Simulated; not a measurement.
# O8Na6Sb2, PBE: a self-consistent calculation at fixed positions

Program: an electronic-structure code (development build), plane waves with its own PAW datasets. The cell matches entry 1525240 of the Crystallography Open Database, at 1.014 times its volume per atom.

## Input

Lengths are in Å, energies in eV and positions fractional. Keys for the starting density, mixing and convergence are left out.

```yaml
crystal:
  lattice:
    - [5.822773, 0.0, 0.0]
    - [0.0, 6.626607, 0.0]
    - [-1.808275, 0.0, 5.134872]
  atoms:
    - { symbol: O, position: [0.232, 0.342, 0.471] }
    - { symbol: O, position: [0.768, 0.342, 0.029] }
    - { symbol: O, position: [0.768, 0.658, 0.529] }
    - { symbol: O, position: [0.232, 0.658, 0.971] }
    - { symbol: Na, position: [0.5, 0.394, 0.25] }
    - { symbol: Na, position: [0.5, 0.606, 0.75] }
    - { symbol: Sb, position: [0.0, 0.136, 0.25] }
    - { symbol: Sb, position: [0.0, 0.864, 0.75] }
    - { symbol: O, position: [0.203, 0.103, 0.0] }
    - { symbol: O, position: [0.797, 0.103, 0.5] }
    - { symbol: O, position: [0.797, 0.897, 0.0] }
    - { symbol: O, position: [0.203, 0.897, 0.5] }
    - { symbol: Na, position: [0.5, 0.874, 0.25] }
    - { symbol: Na, position: [0.5, 0.126, 0.75] }
    - { symbol: Na, position: [0.0, 0.619, 0.25] }
    - { symbol: Na, position: [0.0, 0.381, 0.75] }
kpoints:
  mp_grid: { grid: [4, 3, 4], shift: [0.0, 0.0, 0.5] }
magnetization:
  spin_polarized: false
scf:
  occupations: { method: fermi_dirac }
  lower_state_search: "off"
hamiltonian:
  pseudopotentials: { kind: paw }
  xc: pbe
basis:
  ecutwfc: 420
```

## Result

- Free energy: -26432.9470 eV per cell, -1652.0592 eV per atom (its zero depends on the PAW datasets)
- Energy extrapolated to zero smearing: -26432.9470 eV per cell
- Valence electrons: 132
- k-points at the start of the run: 16
- Spin: not polarised

Electrons near each atom are the smooth valence density's integral over a sphere (radii in Å: O 0.95, Na 1.40, Sb 1.40). The spheres may overlap, only waves up to 11 Å⁻¹ are summed, and the values aren't ionic charges.

| Atom | Electrons |
|---|---|
| O 1 | 5.67 |
| O 2 | 5.67 |
| O 3 | 5.67 |
| O 4 | 5.67 |
| Na 5 | 8.41 |
| Na 6 | 8.41 |
| Sb 7 | 13.48 |
| Sb 8 | 13.48 |
| O 9 | 5.67 |
| O 10 | 5.67 |
| O 11 | 5.67 |
| O 12 | 5.67 |
| Na 13 | 8.52 |
| Na 14 | 8.52 |
| Na 15 | 8.57 |
| Na 16 | 8.57 |

Long-wave Fourier components of the smooth valence density, as its integral over the cell times exp(-iG·r), in electrons:

| h k l | d, Å | Re | Im |
|---|---|---|---|
| 0 1 0 | 6.627 | 9.13 | 0.00 |
| 1 0 0 | 5.492 | 17.6 | 0.00 |
| 1 1 0 | 4.229 | 7.96 | 0.00 |
| 1 -1 0 | 4.229 | 7.96 | 0.00 |
| 0 1 1 | 4.059 | -7.65 | 0.00 |
| 0 1 -1 | 4.059 | 7.65 | 0.00 |
| 1 1 -1 | 3.772 | 12.4 | 0.00 |
| 1 -1 -1 | 3.772 | -12.4 | 0.00 |
| 0 2 0 | 3.313 | -1.12 | 0.00 |
| 1 1 1 | 2.918 | -0.81 | 0.00 |
| 1 -1 1 | 2.918 | 0.81 | 0.00 |
| 1 2 0 | 2.837 | -3.56 | 0.00 |
| 1 -2 0 | 2.837 | -3.56 | 0.00 |
| 0 2 1 | 2.784 | -0.70 | 0.00 |

This state isn't known to be the ground state.
